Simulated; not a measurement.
# Bi4P4SnNdO4Cl, PBE: a self-consistent calculation at fixed positions

Program: an electronic-structure code (development build), plane waves with its own PAW datasets. The cell is a stack of two films. It was generated, and needn't be a real material.

## Input

Lengths are in Å, energies in eV and positions fractional. Keys for the starting density, mixing and convergence are left out.

```yaml
crystal:
  lattice:
    - [4.174305, -0.095856, 0.050057]
    - [-0.767514, -11.111912, -0.17244]
    - [0.095292, 0.105984, 7.52895]
  atoms:
    - { symbol: Bi, position: [0.821478, 0.041711, 0.328408] }
    - { symbol: Bi, position: [0.095701, 0.466586, 0.242441] }
    - { symbol: P, position: [0.48614, 0.210154, 0.454333] }
    - { symbol: P, position: [0.503564, 0.33566, 0.086157] }
    - { symbol: Sn, position: [0.711978, 0.754835, 0.001651] }
    - { symbol: P, position: [0.561449, 0.645601, 0.387693] }
    - { symbol: P, position: [0.236277, 0.888051, 0.179357] }
    - { symbol: Nd, position: [0.792793, 0.565572, 0.734184] }
    - { symbol: Bi, position: [0.19496, 0.24416, 0.854037] }
    - { symbol: Bi, position: [0.225422, 0.86802, 0.600161] }
    - { symbol: O, position: [0.146808, 0.439079, 0.653645] }
    - { symbol: O, position: [0.689376, 0.369815, 0.886357] }
    - { symbol: O, position: [0.242651, 0.720052, 0.817219] }
    - { symbol: O, position: [0.690659, 0.78886, 0.631655] }
    - { symbol: Cl, position: [0.710809, 0.003408, 0.966523] }
kpoints:
  mp_grid: { grid: [4, 2, 3], shift: [0.0, 0.5, 0.0] }
magnetization:
  spin_polarized: false
scf:
  occupations: { method: fermi_dirac }
  lower_state_search: "off"
hamiltonian:
  pseudopotentials: { kind: paw }
  xc: pbe
basis:
  ecutwfc: 420
```

## Result

- Free energy: -69305.7729 eV per cell, -4620.3849 eV per atom (its zero depends on the PAW datasets)
- Energy extrapolated to zero smearing: -69305.3998 eV per cell
- Valence electrons: 139
- k-points at the start of the run: 12
- Spin: not polarised

Electrons near each atom are the smooth valence density's integral over a sphere (radii in Å: Bi 1.40, P 1.39, Sn 1.40, Nd 1.40, O 0.95, Cl 1.28). The spheres may overlap, only waves up to 11 Å⁻¹ are summed, and the values aren't ionic charges.

| Atom | Electrons |
|---|---|
| Bi 1 | 12.77 |
| Bi 2 | 12.74 |
| P 3 | 4.10 |
| P 4 | 5.22 |
| Sn 5 | 12.07 |
| P 6 | 4.06 |
| P 7 | 4.21 |
| Nd 8 | 11.54 |
| Bi 9 | 12.70 |
| Bi 10 | 12.65 |
| O 11 | 5.50 |
| O 12 | 5.68 |
| O 13 | 5.52 |
| O 14 | 5.56 |
| Cl 15 | 6.18 |

Long-wave Fourier components of the smooth valence density, as its integral over the cell times exp(-iG·r), in electrons:

| h k l | d, Å | Re | Im |
|---|---|---|---|
| 0 1 0 | 11.123 | -4.73 | 11.3 |
| 0 0 1 | 7.525 | 6.69 | 14.5 |
| 0 1 -1 | 6.319 | 2.09 | 3.40 |
| 0 1 1 | 6.149 | -14.8 | -15.3 |
| 0 2 0 | 5.561 | -1.91 | 13.9 |
| 0 2 -1 | 4.537 | -11.4 | 24.7 |
| 0 2 1 | 4.411 | -18.6 | -21.3 |
| 1 0 0 | 4.170 | 8.26 | 5.05 |
| 1 -1 0 | 3.964 | 5.03 | 8.97 |
| 1 1 0 | 3.848 | -16.2 | -0.32 |
| 0 0 2 | 3.762 | -11.8 | 5.87 |
| 0 3 0 | 3.708 | -5.62 | -9.91 |
| 1 0 1 | 3.683 | 1.79 | 6.85 |
| 1 0 -1 | 3.612 | -9.68 | 11.8 |

This state isn't known to be the ground state.
